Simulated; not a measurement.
# Fe2As2Zn, a composed functional: a self-consistent calculation at fixed positions

Program: an electronic-structure code (development build), plane waves with its own PAW datasets. The cell is a known structure type with other elements put in, then strained and with its atoms displaced. It was generated, and needn't be a real material.

## Input

Lengths are in Å, energies in eV and positions fractional. Keys for the starting density, mixing and convergence are left out.

```yaml
crystal:
  lattice:
    - [3.934498, -0.005371, -0.00405]
    - [-1.9719, 3.420561, -0.005135]
    - [-0.006493, -0.013255, 6.288587]
  atoms:
    - { symbol: Fe, position: [0.361419, 0.58711, 0.384088] }
    - { symbol: Fe, position: [0.645954, 0.346038, 0.671299] }
    - { symbol: As, position: [0.290893, 0.677968, 0.731444] }
    - { symbol: As, position: [0.593141, 0.266365, 0.200928] }
    - { symbol: Zn, position: [0.005644, 0.933825, 0.003328] }
kpoints:
  mp_grid: { grid: [5, 5, 3], shift: [0.5, 0.0, 0.0] }
magnetization:
  spin_polarized: false
scf:
  occupations: { method: gaussian, width: 0.0121 }
  lower_state_search: "off"
hamiltonian:
  pseudopotentials: { kind: paw }
  xc: { exchange: rpbe, correlation: lyp }
basis:
  ecutwfc: 420
```

## Result

- Free energy: -22017.4479 eV per cell, -4403.4896 eV per atom (its zero depends on the PAW datasets)
- Energy extrapolated to zero smearing: -22017.4475 eV per cell
- Valence electrons: 74
- k-points at the start of the run: 38
- Spin: not polarised

Electrons near each atom are the smooth valence density's integral over a sphere (radii in Å: Fe 1.40, As 1.40, Zn 1.40). The spheres may overlap, only waves up to 11 Å⁻¹ are summed, and the values aren't ionic charges.

| Atom | Electrons |
|---|---|
| Fe 1 | 15.77 |
| Fe 2 | 15.85 |
| As 3 | 14.57 |
| As 4 | 14.26 |
| Zn 5 | 11.25 |

Long-wave Fourier components of the smooth valence density, as its integral over the cell times exp(-iG·r), in electrons:

| h k l | d, Å | Re | Im |
|---|---|---|---|
| 0 0 1 | 6.288 | -4.59 | 3.48 |
| 0 1 0 | 3.418 | -15.1 | -1.14 |
| 1 -1 0 | 3.414 | -7.08 | -6.04 |
| 1 0 0 | 3.406 | -18.2 | -4.46 |
| 0 0 2 | 3.144 | -15.1 | -6.92 |
| 0 1 -1 | 3.008 | 24.5 | 2.11 |
| 1 -1 1 | 3.001 | 9.42 | -18.1 |
| 1 -1 -1 | 3.000 | 5.32 | -2.83 |
| 1 0 -1 | 3.000 | 13.9 | 0.67 |
| 0 1 1 | 2.998 | 12.1 | -3.48 |
| 1 0 1 | 2.990 | 16.1 | 8.78 |
| 0 1 -2 | 2.319 | 27.3 | 9.87 |
| 1 0 -2 | 2.315 | 2.90 | -4.16 |
| 1 -1 2 | 2.313 | -2.70 | 11.1 |

This state isn't known to be the ground state.
